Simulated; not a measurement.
# As4KClO6, a composed functional: a self-consistent calculation at fixed positions

Program: an electronic-structure code (development build), plane waves with its own PAW datasets. The cell matches entry 4518918 of the Crystallography Open Database, at 1.027 times its volume per atom.

## Input

Lengths are in Å, energies in eV and positions fractional. Keys for the starting density, mixing and convergence are left out.

```yaml
crystal:
  lattice:
    - [5.27225, 0.0, 0.0]
    - [-2.636125, 4.565907, 0.0]
    - [0.0, 0.0, 8.927057]
  atoms:
    - { symbol: As, position: [0.33333, 0.66667, 0.29528] }
    - { symbol: As, position: [0.66667, 0.33333, 0.29528] }
    - { symbol: As, position: [0.33333, 0.66667, 0.70472] }
    - { symbol: As, position: [0.66667, 0.33333, 0.70472] }
    - { symbol: K, position: [0.0, 0.0, 0.0] }
    - { symbol: Cl, position: [0.0, 0.0, 0.5] }
    - { symbol: O, position: [0.5, 0.5, 0.1861] }
    - { symbol: O, position: [0.0, 0.5, 0.1861] }
    - { symbol: O, position: [0.5, 0.0, 0.1861] }
    - { symbol: O, position: [0.5, 0.5, 0.8139] }
    - { symbol: O, position: [0.5, 0.0, 0.8139] }
    - { symbol: O, position: [0.0, 0.5, 0.8139] }
kpoints:
  mp_grid: { grid: [4, 4, 2], shift: [0.0, 0.0, 0.5] }
magnetization:
  spin_polarized: false
scf:
  occupations: { method: fermi_dirac }
  lower_state_search: "off"
hamiltonian:
  pseudopotentials: { kind: paw }
  xc: { exchange: slater, correlation: pbe }
basis:
  ecutwfc: 420
```

## Result

- Free energy: -24733.8502 eV per cell, -2061.1542 eV per atom (its zero depends on the PAW datasets)
- Energy extrapolated to zero smearing: -24733.8502 eV per cell
- Valence electrons: 112
- k-points at the start of the run: 4
- Spin: not polarised

Electrons near each atom are the smooth valence density's integral over a sphere (radii in Å: As 1.40, K 1.40, Cl 1.28, O 0.95). The spheres may overlap, only waves up to 11 Å⁻¹ are summed, and the values aren't ionic charges.

| Atom | Electrons |
|---|---|
| As 1 | 15.03 |
| As 2 | 15.03 |
| As 3 | 15.03 |
| As 4 | 15.03 |
| K 5 | 7.76 |
| Cl 6 | 6.05 |
| O 7 | 5.72 |
| O 8 | 5.72 |
| O 9 | 5.72 |
| O 10 | 5.72 |
| O 11 | 5.72 |
| O 12 | 5.72 |

Long-wave Fourier components of the smooth valence density, as its integral over the cell times exp(-iG·r), in electrons:

| h k l | d, Å | Re | Im |
|---|---|---|---|
| 0 0 1 | 8.927 | -0.53 | 0.00 |
| 0 1 0 | 4.566 | -22.9 | 0.00 |
| 1 0 0 | 4.566 | -22.9 | 0.00 |
| 1 -1 0 | 4.566 | -22.9 | 0.00 |
| 0 0 2 | 4.463 | -50.1 | 0.00 |
| 0 1 1 | 4.065 | 4.03 | 0.00 |
| 0 1 -1 | 4.065 | 4.03 | 0.00 |
| 1 0 1 | 4.065 | 4.03 | 0.00 |
| 1 0 -1 | 4.065 | 4.03 | 0.00 |
| 1 -1 1 | 4.065 | 4.03 | 0.00 |
| 1 -1 -1 | 4.065 | 4.03 | 0.00 |
| 0 1 2 | 3.192 | 32.5 | 0.00 |
| 0 1 -2 | 3.192 | 32.5 | 0.00 |
| 1 0 2 | 3.192 | 32.5 | 0.00 |

This state isn't known to be the ground state.
